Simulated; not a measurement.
# As2I6, r2SCAN: a self-consistent calculation at fixed positions

Program: an electronic-structure code (development build), plane waves with its own PAW datasets. The cell is a known structure type with other elements put in, at an estimated volume. It was generated, and needn't be a real material.

## Input

Lengths are in Å, energies in eV and positions fractional. Keys for the starting density, mixing and convergence are left out.

```yaml
crystal:
  lattice:
    - [3.738861, 6.475897, 0.0]
    - [-3.738861, 6.475897, 0.0]
    - [0.0, -4.317265, 6.964549]
  atoms:
    - { symbol: As, position: [0.182, 0.182, 0.546] }
    - { symbol: As, position: [0.818, 0.818, 0.454] }
    - { symbol: I, position: [0.422, 0.0785, 0.2415] }
    - { symbol: I, position: [0.741, 0.422, 0.2415] }
    - { symbol: I, position: [0.0785, 0.741, 0.2415] }
    - { symbol: I, position: [0.578, 0.9215, 0.7585] }
    - { symbol: I, position: [0.259, 0.578, 0.7585] }
    - { symbol: I, position: [0.9215, 0.259, 0.7585] }
kpoints:
  mp_grid: { grid: [3, 3, 3], shift: [0.0, 0.0, 0.0] }
magnetization:
  spin_polarized: false
scf:
  occupations: { method: fermi_dirac }
  lower_state_search: "off"
hamiltonian:
  pseudopotentials: { kind: paw }
  xc: r2scan
basis:
  ecutwfc: 500
```

## Result

- Free energy: -54898.2183 eV per cell, -6862.2773 eV per atom (its zero depends on the PAW datasets)
- Energy extrapolated to zero smearing: -54898.2182 eV per cell
- Valence electrons: 132
- k-points at the start of the run: 6
- Spin: not polarised

Electrons near each atom are the smooth valence density's integral over a sphere (radii in Å: As 1.40, I 1.40). The spheres may overlap, only waves up to 11 Å⁻¹ are summed, and the values aren't ionic charges.

| Atom | Electrons |
|---|---|
| As 1 | 13.47 |
| As 2 | 13.47 |
| I 3 | 14.98 |
| I 4 | 14.98 |
| I 5 | 14.98 |
| I 6 | 14.98 |
| I 7 | 14.98 |
| I 8 | 14.98 |

Long-wave Fourier components of the smooth valence density, as its integral over the cell times exp(-iG·r), in electrons:

| h k l | d, Å | Re | Im |
|---|---|---|---|
| 0 0 1 | 6.965 | -21.2 | 0.00 |
| 0 1 0 | 6.186 | 9.20 | 0.00 |
| 1 0 0 | 6.186 | 9.20 | 0.00 |
| 1 1 -1 | 6.186 | 9.20 | 0.00 |
| 0 1 -1 | 5.504 | -18.4 | 0.00 |
| 1 0 -1 | 5.504 | -18.4 | 0.00 |
| 1 1 0 | 5.504 | -18.4 | 0.00 |
| 1 1 -2 | 4.066 | -1.82 | 0.00 |
| 0 1 1 | 4.066 | -1.82 | 0.00 |
| 1 0 1 | 4.066 | -1.82 | 0.00 |
| 1 2 -1 | 3.739 | -13.2 | 0.00 |
| 1 -1 0 | 3.739 | -13.2 | 0.00 |
| 2 1 -1 | 3.739 | -13.2 | 0.00 |
| 0 1 -2 | 3.511 | 19.2 | 0.00 |

This state isn't known to be the ground state.
